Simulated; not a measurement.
# Ca2Si4V4, r2SCAN: a self-consistent calculation at fixed positions

Program: an electronic-structure code (development build), plane waves with its own PAW datasets. The cell is a known structure type with other elements put in, at an estimated volume. It was generated, and needn't be a real material.

## Input

Lengths are in Å, energies in eV and positions fractional. Keys for the starting density, mixing and convergence are left out.

```yaml
crystal:
  lattice:
    - [1.852074, 3.207882, 0.0]
    - [-1.852074, 3.207882, 0.0]
    - [0.0, 0.0, 16.032273]
  atoms:
    - { symbol: Ca, position: [0.0, 0.0, 0.5] }
    - { symbol: Ca, position: [0.0, 0.0, 0.0] }
    - { symbol: Si, position: [0.6667, 0.6666, 0.32934] }
    - { symbol: Si, position: [0.3334, 0.3333, 0.82934] }
    - { symbol: Si, position: [0.6667, 0.6666, 0.17066] }
    - { symbol: Si, position: [0.3333, 0.3333, 0.67066] }
    - { symbol: V, position: [0.3333, 0.3334, 0.39679] }
    - { symbol: V, position: [0.6666, 0.6667, 0.89679] }
    - { symbol: V, position: [0.3333, 0.3334, 0.10321] }
    - { symbol: V, position: [0.6667, 0.6667, 0.60321] }
kpoints:
  mp_grid: { grid: [6, 6, 2], shift: [0.0, 0.0, 0.0] }
magnetization:
  spin_polarized: false
scf:
  occupations: { method: gaussian, width: 0.137 }
  lower_state_search: "off"
hamiltonian:
  pseudopotentials: { kind: paw }
  xc: r2scan
basis:
  ecutwfc: 500
```

## Result

- Free energy: -17857.1123 eV per cell, -1785.7112 eV per atom (its zero depends on the PAW datasets)
- Energy extrapolated to zero smearing: -17857.0468 eV per cell
- Valence electrons: 88
- k-points at the start of the run: 26
- Spin: not polarised

Electrons near each atom are the smooth valence density's integral over a sphere (radii in Å: Ca 1.40, Si 1.40, V 1.40). The spheres may overlap, only waves up to 11 Å⁻¹ are summed, and the values aren't ionic charges.

| Atom | Electrons |
|---|---|
| Ca 1 | 8.88 |
| Ca 2 | 8.88 |
| Si 3 | 3.46 |
| Si 4 | 3.46 |
| Si 5 | 3.46 |
| Si 6 | 3.46 |
| V 7 | 12.30 |
| V 8 | 12.30 |
| V 9 | 12.30 |
| V 10 | 12.30 |

Long-wave Fourier components of the smooth valence density, as its integral over the cell times exp(-iG·r), in electrons:

| h k l | d, Å | Re | Im |
|---|---|---|---|
| 0 0 2 | 8.016 | 23.7 | 0.00 |
| 0 0 4 | 4.008 | -23.4 | 0.00 |
| 0 1 0 | 3.208 | -8.16 | 0.00 |
| 1 0 0 | 3.208 | -8.15 | 0.00 |
| 1 1 0 | 3.208 | -8.15 | 0.00 |
| 0 1 1 | 3.146 | -14.3 | 0.01 |
| 0 1 -1 | 3.146 | 14.3 | -0.01 |
| 1 0 1 | 3.146 | -14.3 | -0.01 |
| 1 0 -1 | 3.146 | 14.3 | 0.00 |
| 1 1 1 | 3.146 | 14.3 | -0.01 |
| 1 1 -1 | 3.146 | -14.3 | 0.00 |
| 0 1 2 | 2.978 | 7.69 | 0.00 |
| 0 1 -2 | 2.978 | 7.69 | 0.00 |
| 1 0 2 | 2.978 | 7.70 | -0.01 |

This state isn't known to be the ground state.
